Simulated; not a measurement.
# Sc4Si8B, a composed functional: a self-consistent calculation at fixed positions

Program: an electronic-structure code (development build), plane waves with its own PAW datasets. The cell is a crystal's, with a point defect. It was generated, and needn't be a real material.

## Input

Lengths are in Å, energies in eV and positions fractional. Keys for the starting density, mixing and convergence are left out.

```yaml
crystal:
  lattice:
    - [3.729537, 0.126703, -3.820944]
    - [-3.650459, 6.467537, -0.132525]
    - [3.8498, 0.034043, 3.934479]
  atoms:
    - { symbol: Sc, position: [0.003642, 0.997405, 0.005595] }
    - { symbol: Sc, position: [0.002004, 0.49599, 0.007852] }
    - { symbol: Sc, position: [0.496607, 0.998844, 0.50025] }
    - { symbol: Sc, position: [0.502153, 0.50166, 0.493647] }
    - { symbol: Si, position: [0.421978, 0.339636, 0.918973] }
    - { symbol: Si, position: [0.419737, 0.832611, 0.913883] }
    - { symbol: Si, position: [0.911945, 0.334172, 0.412225] }
    - { symbol: Si, position: [0.921532, 0.834629, 0.413663] }
    - { symbol: Si, position: [0.076917, 0.158478, 0.578993] }
    - { symbol: Si, position: [0.081434, 0.667778, 0.587173] }
    - { symbol: Si, position: [0.569693, 0.163518, 0.081581] }
    - { symbol: Si, position: [0.580403, 0.666114, 0.085881] }
    - { symbol: B, position: [0.716982, 0.402635, 0.213382] }
kpoints:
  mp_grid: { grid: [4, 3, 4], shift: [0.5, 0.5, 0.5] }
magnetization:
  spin_polarized: false
scf:
  occupations: { method: cold, width: 0.0807 }
  lower_state_search: "off"
hamiltonian:
  pseudopotentials: { kind: paw }
  xc:
    exchange: { pbe: { weight: 1.0, kappa: 1.025, mu: 0.1728 } }
    correlation: lda
basis:
  ecutwfc: 420
```

## Result

- Free energy: -13881.7259 eV per cell, -1067.8251 eV per atom (its zero depends on the PAW datasets)
- Energy extrapolated to zero smearing: -13881.7237 eV per cell
- Valence electrons: 79
- k-points at the start of the run: 24
- Spin: not polarised

Electrons near each atom are the smooth valence density's integral over a sphere (radii in Å: Sc 1.40, Si 1.40, B 1.15). The spheres may overlap, only waves up to 11 Å⁻¹ are summed, and the values aren't ionic charges.

| Atom | Electrons |
|---|---|
| Sc 1 | 9.65 |
| Sc 2 | 9.92 |
| Sc 3 | 9.65 |
| Sc 4 | 9.92 |
| Si 5 | 4.22 |
| Si 6 | 4.07 |
| Si 7 | 4.42 |
| Si 8 | 4.11 |
| Si 9 | 4.02 |
| Si 10 | 4.06 |
| Si 11 | 4.81 |
| Si 12 | 4.11 |
| B 13 | 4.14 |

Long-wave Fourier components of the smooth valence density, as its integral over the cell times exp(-iG·r), in electrons:

| h k l | d, Å | Re | Im |
|---|---|---|---|
| 0 1 0 | 6.542 | -2.08 | -1.26 |
| 0 0 1 | 5.098 | 0.60 | -3.57 |
| 0 1 -1 | 5.048 | 0.89 | -3.00 |
| 1 0 0 | 5.022 | -0.65 | 1.95 |
| 1 -1 0 | 4.859 | -0.88 | -2.60 |
| 1 0 -1 | 3.876 | 13.1 | 0.08 |
| 1 -1 1 | 3.786 | -2.05 | 0.17 |
| 1 1 0 | 3.457 | 1.57 | -1.83 |
| 0 1 1 | 3.441 | -1.67 | 1.47 |
| 0 2 -1 | 3.395 | -1.67 | 2.53 |
| 1 1 -1 | 3.371 | 1.33 | 1.42 |
| 1 0 1 | 3.340 | 23.3 | 0.12 |
| 1 -2 0 | 3.301 | 1.71 | -0.01 |
| 1 -1 -1 | 3.299 | 1.46 | -0.68 |

This state isn't known to be the ground state.
